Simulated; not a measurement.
# InMnF2, r2SCAN with spin-orbit coupling: a self-consistent calculation at fixed positions

Program: an electronic-structure code (development build), plane waves with its own PAW datasets. The cell is a known structure type with other elements put in, then strained and with its atoms displaced. It was generated, and needn't be a real material.

## Input

Lengths are in Å, energies in eV and positions fractional. Keys for the starting density, mixing and convergence are left out.

```yaml
crystal:
  lattice:
    - [0.021764, 3.237535, -0.032925]
    - [3.207626, -1.597902, 0.04711]
    - [1.667293, 0.07638, -6.196051]
  atoms:
    - { symbol: In, position: [0.499709, 0.000591, 0.504582] }
    - { symbol: Mn, position: [0.985981, 0.992429, 0.997679], spin: 4.5, spin_axis: [-0.3575, -0.81333, 0.45902] }
    - { symbol: F, position: [0.411282, 0.840043, 0.85665] }
    - { symbol: F, position: [0.577227, 0.178982, 0.139073] }
kpoints:
  mp_grid: { grid: [6, 6, 3], shift: [0.0, 0.0, 0.0] }
magnetization:
  noncollinear: true
  spin_orbit: true
scf:
  occupations: { method: gaussian, width: 0.0146 }
hamiltonian:
  pseudopotentials: { kind: paw_fr }
  xc: r2scan
basis:
  ecutwfc: 500
```

## Result

- Free energy: -11125.2879 eV per cell, -2781.3220 eV per atom (its zero depends on the PAW datasets)
- Energy extrapolated to zero smearing: -11125.2878 eV per cell
- Valence electrons: 42
- k-points at the start of the run: 108
- Spin: spinor wavefunctions
- Total spin moment of the cell: about (-1.8, -4.0, 2.3) μB

Electrons near each atom are the smooth valence density's integral over a sphere (radii in Å: In 1.40, Mn 1.40, F 0.96). The spheres may overlap, only waves up to 11 Å⁻¹ are summed, and the values aren't ionic charges. The spin moments are the program's own, under a smooth weight round each atom that overlaps its neighbours', so an atom can show some of a neighbour's spin and they needn't add up to the total.

| Atom | Electrons | Spin moment (x, y, z), μB |
|---|---|---|
| In 1 | 11.41 | 0.00, -0.01, 0.01 |
| Mn 2 | 14.34 | -1.52, -3.45, 1.95 |
| F 3 | 6.83 | -0.17, -0.39, 0.22 |
| F 4 | 6.80 | -0.15, -0.35, 0.20 |

Long-wave Fourier components of the smooth valence density, as its integral over the cell times exp(-iG·r), in electrons:

| h k l | d, Å | Re | Im |
|---|---|---|---|
| 0 0 1 | 6.211 | 10.5 | 0.62 |
| 0 1 0 | 3.116 | 23.7 | 0.14 |
| 0 1 1 | 3.115 | -1.34 | 1.09 |
| 0 0 2 | 3.105 | 16.2 | -0.20 |
| 1 0 0 | 2.881 | -6.45 | 0.54 |
| 1 -1 0 | 2.864 | -6.22 | -0.51 |
| 1 0 1 | 2.759 | 15.0 | 0.74 |
| 1 -1 -1 | 2.702 | 15.0 | 0.35 |
| 0 1 -1 | 2.542 | 12.7 | -0.57 |
| 0 1 2 | 2.541 | 6.23 | 0.64 |
| 1 -1 1 | 2.510 | 6.28 | -0.65 |
| 1 0 -1 | 2.489 | 6.24 | 0.65 |
| 1 0 2 | 2.270 | 8.91 | 1.70 |
| 1 -1 -2 | 2.215 | 8.98 | 0.17 |

This state isn't known to be the ground state.
